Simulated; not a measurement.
# Ge2Gd2S2, PBE0: a self-consistent calculation at fixed positions

Program: an electronic-structure code (development build), plane waves with its own PAW datasets. The cell is a known structure type with other elements put in, then strained and with its atoms displaced. It was generated, and needn't be a real material.

## Input

Lengths are in Å, energies in eV and positions fractional. Keys for the starting density, mixing and convergence are left out.

```yaml
crystal:
  lattice:
    - [3.934565, 0.065428, 0.050102]
    - [0.065428, 3.9013, -0.063259]
    - [0.11103, -0.140186, 8.758873]
  atoms:
    - { symbol: Ge, position: [0.001354, 0.021525, 0.005682] }
    - { symbol: Ge, position: [0.499329, 0.500305, 0.000448] }
    - { symbol: Gd, position: [0.995956, 0.507098, 0.277887], spin: 7.0 }
    - { symbol: Gd, position: [0.503326, 0.008931, 0.718617], spin: -7.0 }
    - { symbol: S, position: [0.008706, 0.494284, 0.619831] }
    - { symbol: S, position: [0.500587, 0.999312, 0.374045] }
kpoints:
  mp_grid: { grid: [5, 5, 2], shift: [0, 0, 0] }
magnetization:
  spin_polarized: true
scf:
  occupations: { method: fermi_dirac, width: 0.0401 }
hamiltonian:
  pseudopotentials: { kind: paw }
  xc: pbe0
basis:
  ecutwfc: 420
```

## Result

- Free energy: -29071.5275 eV per cell, -4845.2546 eV per atom (its zero depends on the PAW datasets)
- Energy extrapolated to zero smearing: -29071.5274 eV per cell
- Valence electrons: 76
- k-points at the start of the run: 26
- Spin: collinear
- Total spin moment of the cell: about -0.3 μB

Electrons near each atom are the smooth valence density's integral over a sphere (radii in Å: Ge 1.40, Gd 1.40, S 1.32). The spheres may overlap, only waves up to 11 Å⁻¹ are summed, and the values aren't ionic charges. The spin moments are the program's own, from other spheres that don't overlap.

| Atom | Electrons | Spin moment, μB |
|---|---|---|
| Ge 1 | 12.84 | -0.06 |
| Ge 2 | 12.84 | -0.06 |
| Gd 3 | 15.60 | 7.00 |
| Gd 4 | 15.57 | -7.03 |
| S 5 | 5.37 | 0.02 |
| S 6 | 5.38 | -0.05 |

Long-wave Fourier components of the smooth valence density, as its integral over the cell times exp(-iG·r), in electrons:

| h k l | d, Å | Re | Im |
|---|---|---|---|
| 0 0 1 | 8.753 | 12.5 | -0.73 |
| 0 0 2 | 4.377 | -1.69 | -1.42 |
| 1 0 0 | 3.932 | 0.01 | 0.25 |
| 0 1 0 | 3.898 | -0.13 | -1.74 |
| 1 0 1 | 3.622 | 0.36 | -19.0 |
| 0 1 -1 | 3.605 | -1.50 | -19.4 |
| 1 0 -1 | 3.552 | -0.03 | 18.5 |
| 0 1 1 | 3.518 | 0.94 | 16.5 |
| 1 0 2 | 2.964 | -0.17 | 0.96 |
| 0 1 -2 | 2.960 | 0.45 | 1.63 |
| 0 0 3 | 2.918 | 32.8 | -0.53 |
| 1 0 -2 | 2.888 | 0.17 | -2.20 |
| 0 1 2 | 2.865 | -0.70 | -4.06 |
| 1 1 0 | 2.817 | -5.85 | -0.33 |

This state isn't known to be the ground state.
